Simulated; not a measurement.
# Sc2Cd6, r2SCAN: a self-consistent calculation at fixed positions

Program: an electronic-structure code (development build), plane waves with its own PAW datasets. The cell is strained, with displaced atoms. It was generated, and needn't be a real material.

## Input

Lengths are in Å, energies in eV and positions fractional. Keys for the starting density, mixing and convergence are left out.

```yaml
crystal:
  lattice:
    - [3.175683, 5.414014, 0.134169]
    - [-3.210212, 5.43395, 0.058902]
    - [0.057705, 0.08546, 4.6731]
  atoms:
    - { symbol: Sc, position: [0.32545, 0.327663, 0.233033] }
    - { symbol: Sc, position: [0.66114, 0.676497, 0.724991] }
    - { symbol: Cd, position: [0.826748, 0.850185, 0.261549] }
    - { symbol: Cd, position: [0.182519, 0.651703, 0.750154] }
    - { symbol: Cd, position: [0.338529, 0.820663, 0.263032] }
    - { symbol: Cd, position: [0.165007, 0.16451, 0.719485] }
    - { symbol: Cd, position: [0.844934, 0.320808, 0.239151] }
    - { symbol: Cd, position: [0.654599, 0.16177, 0.749555] }
kpoints:
  mp_grid: { grid: [4, 3, 4], shift: [0.0, 0.5, 0.5] }
magnetization:
  spin_polarized: false
scf:
  occupations: { method: cold, width: 0.0198 }
  lower_state_search: "off"
hamiltonian:
  pseudopotentials: { kind: paw }
  xc: r2scan
basis:
  ecutwfc: 500
```

## Result

- Free energy: -53891.7290 eV per cell, -6736.4661 eV per atom (its zero depends on the PAW datasets)
- Energy extrapolated to zero smearing: -53891.7290 eV per cell
- Valence electrons: 142
- k-points at the start of the run: 24
- Spin: not polarised

Electrons near each atom are the smooth valence density's integral over a sphere (radii in Å: Sc 1.40, Cd 1.40). The spheres may overlap, only waves up to 11 Å⁻¹ are summed, and the values aren't ionic charges.

| Atom | Electrons |
|---|---|
| Sc 1 | 9.50 |
| Sc 2 | 9.47 |
| Cd 3 | 18.88 |
| Cd 4 | 18.88 |
| Cd 5 | 18.89 |
| Cd 6 | 18.89 |
| Cd 7 | 18.86 |
| Cd 8 | 18.89 |

Long-wave Fourier components of the smooth valence density, as its integral over the cell times exp(-iG·r), in electrons:

| h k l | d, Å | Re | Im |
|---|---|---|---|
| 0 1 0 | 5.518 | 10.1 | -1.39 |
| 1 0 0 | 5.485 | 6.04 | -1.82 |
| 1 1 0 | 5.421 | 8.18 | 1.32 |
| 0 0 1 | 4.670 | -5.09 | -0.24 |
| 1 0 1 | 3.627 | 14.1 | -1.08 |
| 1 1 1 | 3.603 | -12.0 | 1.25 |
| 0 1 -1 | 3.569 | -15.5 | -0.28 |
| 0 1 1 | 3.560 | 9.55 | -3.94 |
| 1 0 -1 | 3.489 | -14.8 | 4.36 |
| 1 1 -1 | 3.477 | 15.6 | 5.20 |
| 1 -1 0 | 3.192 | -14.6 | 8.52 |
| 1 2 0 | 3.155 | -14.9 | 3.30 |
| 2 1 0 | 3.136 | -14.8 | -4.34 |
| 0 2 0 | 2.759 | -42.4 | -2.54 |

This state isn't known to be the ground state.
